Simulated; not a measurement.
# S6In2Zn3, a composed functional: a self-consistent calculation at fixed positions

Program: an electronic-structure code (development build), plane waves with its own PAW datasets. The cell is disordered. It was generated, and needn't be a real material.

## Input

Lengths are in Å, energies in eV and positions fractional. Keys for the starting density, mixing and convergence are left out.

```yaml
crystal:
  lattice:
    - [5.818346, -0.139058, 0.338833]
    - [-0.01629, 6.203045, 0.409297]
    - [0.860761, 0.057336, 7.248009]
  atoms:
    - { symbol: S, position: [0.258026, 0.723795, 0.427142] }
    - { symbol: In, position: [0.580309, 0.446057, 0.76519] }
    - { symbol: In, position: [0.012574, 0.368501, 0.280597] }
    - { symbol: S, position: [0.727221, 0.739094, 0.395421] }
    - { symbol: Zn, position: [0.474155, 0.104474, 0.511837] }
    - { symbol: S, position: [0.090536, 0.424509, 0.70815] }
    - { symbol: Zn, position: [0.702764, 0.818196, 0.988032] }
    - { symbol: S, position: [0.481449, 0.187922, 0.128367] }
    - { symbol: S, position: [0.088389, 0.935933, 0.148259] }
    - { symbol: S, position: [0.26032, 0.808149, 0.809272] }
    - { symbol: Zn, position: [0.936108, 0.016614, 0.615701] }
kpoints:
  mp_grid: { grid: [3, 3, 3], shift: [0.5, 0.0, 0.0] }
magnetization:
  spin_polarized: false
scf:
  occupations: { method: cold, width: 0.025 }
  lower_state_search: "off"
hamiltonian:
  pseudopotentials: { kind: paw }
  xc: { exchange: { b88: 0.25, rpbe: 0.75 }, correlation: pbe }
basis:
  ecutwfc: 420
```

## Result

- Free energy: -26623.7609 eV per cell, -2420.3419 eV per atom (its zero depends on the PAW datasets)
- Energy extrapolated to zero smearing: -26623.7607 eV per cell
- Valence electrons: 98
- k-points at the start of the run: 14
- Spin: not polarised

Electrons near each atom are the smooth valence density's integral over a sphere (radii in Å: S 1.32, In 1.40, Zn 1.40). The spheres may overlap, only waves up to 11 Å⁻¹ are summed, and the values aren't ionic charges.

| Atom | Electrons |
|---|---|
| S 1 | 4.98 |
| In 2 | 11.21 |
| In 3 | 11.24 |
| S 4 | 5.04 |
| Zn 5 | 10.85 |
| S 6 | 5.05 |
| Zn 7 | 10.80 |
| S 8 | 5.05 |
| S 9 | 4.99 |
| S 10 | 5.02 |
| Zn 11 | 10.84 |

Long-wave Fourier components of the smooth valence density, as its integral over the cell times exp(-iG·r), in electrons:

| h k l | d, Å | Re | Im |
|---|---|---|---|
| 0 0 1 | 7.164 | -10.8 | 5.69 |
| 0 1 0 | 6.196 | 8.42 | -0.36 |
| 1 0 0 | 5.736 | -0.43 | 6.58 |
| 1 0 1 | 4.924 | -8.03 | -2.87 |
| 0 1 1 | 4.879 | -7.34 | 8.90 |
| 0 1 -1 | 4.515 | -2.66 | 11.3 |
| 1 -1 0 | 4.287 | 5.14 | 0.77 |
| 1 1 0 | 4.136 | -4.93 | 1.99 |
| 1 0 -1 | 4.134 | 0.44 | 15.3 |
| 1 1 1 | 3.898 | -7.08 | 15.8 |
| 1 -1 1 | 3.813 | 13.3 | 11.8 |
| 0 0 2 | 3.582 | -0.96 | -4.30 |
| 1 -1 -1 | 3.558 | 4.42 | -8.42 |
| 1 1 -1 | 3.331 | 0.79 | -19.7 |

This state isn't known to be the ground state.
